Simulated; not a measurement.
# LaAu, a composed functional: a self-consistent calculation at fixed positions

Program: an electronic-structure code (development build), plane waves with its own PAW datasets. The cell is a known structure type with other elements put in, at an estimated volume. It was generated, and needn't be a real material.

## Input

Lengths are in Å, energies in eV and positions fractional. Keys for the starting density, mixing and convergence are left out.

```yaml
crystal:
  lattice:
    - [3.939161, 0.0, 0.0]
    - [0.0, 3.939161, 0.0]
    - [0.0, 0.0, 3.939161]
  atoms:
    - { symbol: La, position: [0.0, 0.0, 0.0] }
    - { symbol: Au, position: [0.5, 0.5, 0.5] }
kpoints:
  mp_grid: { grid: [3, 3, 3], shift: [0, 0, 0] }
magnetization:
  spin_polarized: false
scf:
  occupations: { method: fermi_dirac }
hamiltonian:
  pseudopotentials: { kind: paw }
  xc: { preset: r2scan0, exx: 0.306 }
basis:
  ecutwfc: 500
```

## Result

The hybrid ran on the mesh above. Its free energy and density were then corrected to a 5×5×5 mesh, by adding the change that an r2SCAN run showed between the two meshes.

- Free energy: -19425.7706 eV per cell, -9712.8853 eV per atom (its zero depends on the PAW datasets)
- Valence electrons: 30
- k-points at the start of the run: 4
- Spin: not polarised

Electrons near each atom are the smooth valence density's integral over a sphere (radii in Å: La 1.40, Au 1.40). The spheres may overlap, only waves up to 11 Å⁻¹ are summed, and the values aren't ionic charges.

| Atom | Electrons |
|---|---|
| La 1 | 8.02 |
| Au 2 | 17.82 |

Long-wave Fourier components of the smooth valence density, as the integral over the cell of the density times exp(-iG·r), in electrons:

| h k l | d, Å | Re | Im |
|---|---|---|---|
| 0 0 1 | 3.939 | -8.65 | 0.00 |
| 0 1 0 | 3.939 | -8.65 | 0.00 |
| 1 0 0 | 3.939 | -8.65 | 0.00 |
| 0 1 1 | 2.785 | 14.3 | 0.00 |
| 0 1 -1 | 2.785 | 14.3 | 0.00 |
| 1 0 1 | 2.785 | 14.3 | 0.00 |
| 1 0 -1 | 2.785 | 14.3 | 0.00 |
| 1 1 0 | 2.785 | 14.3 | 0.00 |
| 1 -1 0 | 2.785 | 14.3 | 0.00 |
| 1 1 1 | 2.274 | -6.25 | 0.00 |
| 1 1 -1 | 2.274 | -6.25 | 0.00 |
| 1 -1 1 | 2.274 | -6.25 | 0.00 |
| 1 -1 -1 | 2.274 | -6.25 | 0.00 |
| 0 0 2 | 1.970 | 8.13 | 0.00 |

This state isn't known to be the ground state.
